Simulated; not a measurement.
# S4Cu4Hg4Pb4, r2SCAN: a self-consistent calculation at fixed positions

Program: an electronic-structure code (development build), plane waves with its own PAW datasets. The cell is a known structure type with other elements put in, at an estimated volume. It was generated, and needn't be a real material.

## Input

Lengths are in Å, energies in eV and positions fractional. Keys for the starting density, mixing and convergence are left out.

```yaml
crystal:
  lattice:
    - [6.910619, 0.0, 0.0]
    - [0.0, 8.028677, 0.0]
    - [0.0, 0.0, 6.728289]
  atoms:
    - { symbol: S, position: [0.1095, 0.1548, 0.3008] }
    - { symbol: S, position: [0.8905, 0.8452, 0.8008] }
    - { symbol: S, position: [0.3905, 0.6548, 0.8008] }
    - { symbol: S, position: [0.6095, 0.3452, 0.3008] }
    - { symbol: Cu, position: [0.4189, 0.1336, 0.3874] }
    - { symbol: Cu, position: [0.5811, 0.8664, 0.8874] }
    - { symbol: Cu, position: [0.0811, 0.6336, 0.8874] }
    - { symbol: Cu, position: [0.9189, 0.3664, 0.3874] }
    - { symbol: Hg, position: [0.0283, 0.0423, 0.0] }
    - { symbol: Hg, position: [0.9717, 0.9577, 0.5] }
    - { symbol: Hg, position: [0.4717, 0.5423, 0.5] }
    - { symbol: Hg, position: [0.5283, 0.4577, 0.0] }
    - { symbol: Pb, position: [0.4069, 0.1287, 0.7765] }
    - { symbol: Pb, position: [0.5931, 0.8713, 0.2765] }
    - { symbol: Pb, position: [0.0931, 0.6287, 0.2765] }
    - { symbol: Pb, position: [0.9069, 0.3713, 0.7765] }
kpoints:
  mp_grid: { grid: [3, 3, 3], shift: [0.0, 0.5, 0.0] }
magnetization:
  spin_polarized: false
scf:
  occupations: { method: fermi_dirac }
  lower_state_search: "off"
hamiltonian:
  pseudopotentials: { kind: paw }
  xc: r2scan
basis:
  ecutwfc: 500
```

## Result

- Free energy: -133138.3496 eV per cell, -8321.1469 eV per atom (its zero depends on the PAW datasets)
- Energy extrapolated to zero smearing: -133138.2373 eV per cell
- Valence electrons: 236
- k-points at the start of the run: 8
- Spin: not polarised

Electrons near each atom are the smooth valence density's integral over a sphere (radii in Å: S 1.32, Cu 1.40, Hg 1.40, Pb 1.40). The spheres may overlap, only waves up to 11 Å⁻¹ are summed, and the values aren't ionic charges.

| Atom | Electrons |
|---|---|
| S 1 | 5.71 |
| S 2 | 5.71 |
| S 3 | 5.71 |
| S 4 | 5.71 |
| Cu 5 | 18.81 |
| Cu 6 | 18.81 |
| Cu 7 | 18.81 |
| Cu 8 | 18.81 |
| Hg 9 | 18.84 |
| Hg 10 | 18.84 |
| Hg 11 | 18.84 |
| Hg 12 | 18.84 |
| Pb 13 | 12.05 |
| Pb 14 | 12.05 |
| Pb 15 | 12.05 |
| Pb 16 | 12.05 |

Long-wave Fourier components of the smooth valence density, as its integral over the cell times exp(-iG·r), in electrons:

| h k l | d, Å | Re | Im |
|---|---|---|---|
| 1 1 0 | 5.238 | 6.04 | 0.00 |
| 1 -1 0 | 5.238 | 6.04 | 0.00 |
| 0 1 1 | 5.157 | -15.9 | 20.7 |
| 0 1 -1 | 5.157 | 15.9 | 20.7 |
| 1 1 1 | 4.133 | -4.46 | 4.96 |
| 1 1 -1 | 4.133 | 4.46 | 4.96 |
| 1 -1 1 | 4.133 | -4.46 | 4.96 |
| 1 -1 -1 | 4.133 | 4.46 | 4.96 |
| 0 2 0 | 4.014 | 37.8 | 0.00 |
| 1 2 0 | 3.471 | -61.5 | 0.00 |
| 1 -2 0 | 3.471 | 61.5 | 0.00 |
| 2 0 0 | 3.455 | 100 | 0.00 |
| 0 0 2 | 3.364 | 22.6 | 78.8 |
| 2 1 0 | 3.174 | 44.7 | 0.00 |

This state isn't known to be the ground state.
